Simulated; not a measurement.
# O3LaNi, PBE0: a self-consistent calculation at fixed positions

Program: an electronic-structure code (development build), plane waves with its own PAW datasets. The cell is a known structure type with other elements put in, at an estimated volume. It was generated, and needn't be a real material.

## Input

Lengths are in Å, energies in eV and positions fractional. Keys for the starting density, mixing and convergence are left out.

```yaml
crystal:
  lattice:
    - [3.86512882, 0.0, 0.0]
    - [0.0, 3.86512882, 0.0]
    - [0.0, 0.0, 3.86512882]
  atoms:
    - { symbol: O, position: [0.5, 0.5, 0.0] }
    - { symbol: O, position: [0.0, 0.5, 0.5] }
    - { symbol: O, position: [0.5, 0.0, 0.5] }
    - { symbol: La, position: [0.0, 0.0, 0.0] }
    - { symbol: Ni, position: [0.5, 0.5, 0.5], spin: 2.0 }
kpoints:
  mp_grid: { grid: [5, 5, 5], shift: [0, 0, 0] }
magnetization:
  spin_polarized: true
scf:
  occupations: { method: fermi_dirac }
hamiltonian:
  pseudopotentials: { kind: paw }
  xc: pbe0
basis:
  ecutwfc: 420
```

## Result

- Free energy: -13796.5316 eV per cell, -2759.3063 eV per atom (its zero depends on the PAW datasets)
- Energy extrapolated to zero smearing: -13796.5299 eV per cell
- Valence electrons: 47
- k-points at the start of the run: 10
- Spin: collinear, with every site's spin moment under 0.01 μB

Electrons near each atom are the smooth valence density's integral over a sphere (radii in Å: O 0.95, La 1.40, Ni 1.38). The spheres may overlap, only waves up to 11 Å⁻¹ are summed, and the values aren't ionic charges.

| Atom | Electrons |
|---|---|
| O 1 | 5.70 |
| O 2 | 5.70 |
| O 3 | 5.70 |
| La 4 | 7.95 |
| Ni 5 | 18.58 |

Long-wave Fourier components of the smooth valence density, as its integral over the cell times exp(-iG·r), in electrons:

| h k l | d, Å | Re | Im |
|---|---|---|---|
| 0 0 1 | 3.865 | -14.3 | 0.00 |
| 0 1 0 | 3.865 | -14.3 | 0.00 |
| 1 0 0 | 3.865 | -14.3 | 0.00 |
| 0 1 1 | 2.733 | 11.9 | 0.00 |
| 0 1 -1 | 2.733 | 11.9 | 0.00 |
| 1 0 1 | 2.733 | 11.9 | 0.00 |
| 1 0 -1 | 2.733 | 11.9 | 0.00 |
| 1 1 0 | 2.733 | 11.9 | 0.00 |
| 1 -1 0 | 2.733 | 11.9 | 0.00 |
| 1 1 1 | 2.232 | 1.15 | 0.00 |
| 1 1 -1 | 2.232 | 1.15 | 0.00 |
| 1 -1 1 | 2.232 | 1.15 | 0.00 |
| 1 -1 -1 | 2.232 | 1.15 | 0.00 |
| 0 0 2 | 1.933 | 19.9 | 0.00 |

A later search on this cell and these settings reached a state 102 meV per atom lower, so the state above isn't the ground state.
